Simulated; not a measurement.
# As2EuMn2, PBE: a self-consistent calculation at fixed positions

Program: an electronic-structure code (development build), plane waves with its own PAW datasets. The cell is strained, with displaced atoms. It was generated, and needn't be a real material.

## Input

Lengths are in Å, energies in eV and positions fractional. Keys for the starting density, mixing and convergence are left out.

```yaml
crystal:
  lattice:
    - [2.139334, 3.497568, -0.04582]
    - [-2.153821, 3.505932, 0.03616]
    - [-0.138163, -0.0094, 6.764792]
  atoms:
    - { symbol: As, position: [0.314721, 0.313731, 0.243313] }
    - { symbol: As, position: [0.717344, 0.629114, 0.695807] }
    - { symbol: Eu, position: [0.018565, 0.908661, 0.964842] }
    - { symbol: Mn, position: [0.363456, 0.25824, 0.59622] }
    - { symbol: Mn, position: [0.686788, 0.636663, 0.38124] }
kpoints:
  mp_grid: { grid: [5, 5, 3], shift: [0.5, 0.5, 0.0] }
magnetization:
  spin_polarized: true
scf:
  occupations: { method: gaussian, width: 0.0393 }
hamiltonian:
  pseudopotentials: { kind: paw }
  xc: pbe
basis:
  ecutwfc: 420
```

## Result

- Free energy: -26278.6452 eV per cell, -5255.7290 eV per atom (its zero depends on the PAW datasets)
- Energy extrapolated to zero smearing: -26278.6446 eV per cell
- Valence electrons: 77
- k-points at the start of the run: 38
- Spin: collinear
- Total spin moment of the cell: about 6.8 μB

Electrons near each atom are the smooth valence density's integral over a sphere (radii in Å: As 1.40, Eu 1.40, Mn 1.40). The spheres may overlap, only waves up to 11 Å⁻¹ are summed, and the values aren't ionic charges. The spin moments are the program's own, from other spheres that don't overlap.

| Atom | Electrons | Spin moment, μB |
|---|---|---|
| As 1 | 14.32 | -0.03 |
| As 2 | 14.64 | -0.01 |
| Eu 3 | 14.86 | 6.59 |
| Mn 4 | 14.47 | -3.17 |
| Mn 5 | 14.60 | 2.94 |

Long-wave Fourier components of the smooth valence density, as its integral over the cell times exp(-iG·r), in electrons:

| h k l | d, Å | Re | Im |
|---|---|---|---|
| 0 0 1 | 6.761 | -11.0 | 0.95 |
| 0 1 0 | 3.665 | -10.9 | 1.15 |
| 1 0 0 | 3.652 | -7.56 | 1.28 |
| 1 1 0 | 3.502 | -17.3 | 1.46 |
| 0 0 2 | 3.381 | -4.75 | -2.47 |
| 0 1 1 | 3.267 | 9.91 | 9.07 |
| 1 0 -1 | 3.261 | 27.5 | -8.93 |
| 0 1 -1 | 3.180 | 22.6 | 1.69 |
| 1 0 1 | 3.167 | 11.5 | -2.43 |
| 1 1 -1 | 3.113 | 16.3 | 6.04 |
| 1 1 1 | 3.106 | 24.0 | 10.8 |
| 0 1 2 | 2.526 | -0.29 | 6.01 |
| 1 0 -2 | 2.525 | 19.6 | -8.30 |
| 0 1 -2 | 2.446 | 27.0 | 2.80 |

This state isn't known to be the ground state.
